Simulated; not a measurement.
# FeSc3C4, PBE: a self-consistent calculation at fixed positions

Program: an electronic-structure code (development build), plane waves with its own PAW datasets. The cell is strained, with displaced atoms. It was generated, and needn't be a real material.

## Input

Lengths are in Å, energies in eV and positions fractional. Keys for the starting density, mixing and convergence are left out.

```yaml
crystal:
  lattice:
    - [-0.013137, 4.303231, 0.045231]
    - [3.346032, -0.0101, 0.01943]
    - [1.631567, 2.084136, -5.980426]
  atoms:
    - { symbol: Fe, position: [0.996192, 0.447151, 0.011364] }
    - { symbol: Sc, position: [0.510122, 0.024155, 0.987905] }
    - { symbol: Sc, position: [0.822588, 0.793571, 0.391191] }
    - { symbol: Sc, position: [0.195789, 0.179046, 0.619433] }
    - { symbol: C, position: [0.473918, 0.608404, 0.750628] }
    - { symbol: C, position: [0.818498, 0.644132, 0.729154] }
    - { symbol: C, position: [0.531628, 0.351804, 0.266309] }
    - { symbol: C, position: [0.210806, 0.371176, 0.252403] }
kpoints:
  mp_grid: { grid: [5, 6, 3], shift: [0.5, 0.0, 0.5] }
magnetization:
  spin_polarized: false
scf:
  occupations: { method: fermi_dirac }
  lower_state_search: "off"
hamiltonian:
  pseudopotentials: { kind: paw }
  xc: pbe
basis:
  ecutwfc: 420
```

## Result

- Free energy: -11894.5534 eV per cell, -1486.8192 eV per atom (its zero depends on the PAW datasets)
- Energy extrapolated to zero smearing: -11894.4900 eV per cell
- Valence electrons: 65
- k-points at the start of the run: 46
- Spin: not polarised

Electrons near each atom are the smooth valence density's integral over a sphere (radii in Å: Fe 1.40, Sc 1.40, C 1.06). The spheres may overlap, only waves up to 11 Å⁻¹ are summed, and the values aren't ionic charges.

| Atom | Electrons |
|---|---|
| Fe 1 | 16.20 |
| Sc 2 | 10.05 |
| Sc 3 | 10.05 |
| Sc 4 | 10.06 |
| C 5 | 4.16 |
| C 6 | 4.19 |
| C 7 | 4.17 |
| C 8 | 4.22 |

Long-wave Fourier components of the smooth valence density, as its integral over the cell times exp(-iG·r), in electrons:

| h k l | d, Å | Re | Im |
|---|---|---|---|
| 0 0 1 | 6.011 | 8.94 | 0.15 |
| 1 0 0 | 4.078 | 7.61 | 0.38 |
| 1 0 1 | 4.024 | 5.90 | -1.09 |
| 0 1 0 | 3.233 | -6.68 | -4.83 |
| 0 1 1 | 3.214 | -7.13 | -3.64 |
| 0 0 2 | 3.006 | 10.1 | -0.84 |
| 1 0 -1 | 2.964 | -2.71 | 1.59 |
| 1 0 2 | 2.902 | -2.18 | -1.15 |
| 1 -1 0 | 2.649 | -0.14 | 0.66 |
| 1 1 1 | 2.633 | -0.39 | -2.22 |
| 0 1 -1 | 2.583 | -7.55 | -6.34 |
| 0 1 2 | 2.554 | -8.20 | -1.89 |
| 1 1 0 | 2.432 | -22.4 | -1.72 |
| 1 -1 -1 | 2.428 | -22.7 | 3.13 |

This state isn't known to be the ground state.
